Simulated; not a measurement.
# Pd3Ta, HSE06: a self-consistent calculation at fixed positions

Program: an electronic-structure code (development build), plane waves with its own PAW datasets. The cell is a known structure type with other elements put in, then strained and with its atoms displaced. It was generated, and needn't be a real material.

## Input

Lengths are in Å, energies in eV and positions fractional. Keys for the starting density, mixing and convergence are left out.

```yaml
crystal:
  lattice:
    - [4.024206, 0.004853, 0.002634]
    - [0.004853, 4.014323, 0.001438]
    - [0.002634, 0.001438, 4.015016]
  atoms:
    - { symbol: Pd, position: [0.057392, 0.487237, 0.488763] }
    - { symbol: Pd, position: [0.504667, 0.988314, 0.560785] }
    - { symbol: Pd, position: [0.509995, 0.474048, 0.974225] }
    - { symbol: Ta, position: [0.931366, 0.949765, 0.973638] }
kpoints:
  mp_grid: { grid: [3, 3, 3], shift: [0, 0, 0] }
magnetization:
  spin_polarized: false
scf:
  occupations: { method: fermi_dirac }
hamiltonian:
  pseudopotentials: { kind: paw }
  xc: hse06
basis:
  ecutwfc: 420
```

## Result

The hybrid ran on the mesh above. Its free energy and density were then corrected to a 5×5×5 mesh, by adding the change that a PBE run showed between the two meshes.

- Free energy: -30859.2586 eV per cell, -7714.8146 eV per atom (its zero depends on the PAW datasets)
- Valence electrons: 67
- k-points at the start of the run: 14
- Spin: not polarised

Electrons near each atom are the smooth valence density's integral over a sphere (radii in Å: Pd 1.40, Ta 1.40). The spheres may overlap, only waves up to 11 Å⁻¹ are summed, and the values aren't ionic charges.

| Atom | Electrons |
|---|---|
| Pd 1 | 17.46 |
| Pd 2 | 17.60 |
| Pd 3 | 17.55 |
| Ta 4 | 11.06 |

Long-wave Fourier components of the smooth valence density, as the integral over the cell of the density times exp(-iG·r), in electrons:

| h k l | d, Å | Re | Im |
|---|---|---|---|
| 1 0 0 | 4.024 | -7.14 | -0.04 |
| 0 0 1 | 4.015 | -4.77 | 7.93 |
| 0 1 0 | 4.014 | -5.77 | 0.30 |
| 1 1 0 | 2.845 | -6.38 | 7.81 |
| 1 0 1 | 2.844 | -6.65 | 1.00 |
| 1 0 -1 | 2.840 | -4.79 | 12.6 |
| 0 1 1 | 2.840 | -4.83 | 4.36 |
| 1 -1 0 | 2.839 | -4.36 | 4.09 |
| 0 1 -1 | 2.838 | -4.03 | -3.99 |
| 1 1 1 | 2.323 | 28.8 | 0.94 |
| 1 1 -1 | 2.320 | 29.4 | 2.52 |
| 1 -1 1 | 2.318 | 29.6 | -6.81 |
| 1 -1 -1 | 2.317 | 29.3 | -5.55 |
| 2 0 0 | 2.012 | 22.6 | -3.73 |

This state isn't known to be the ground state.
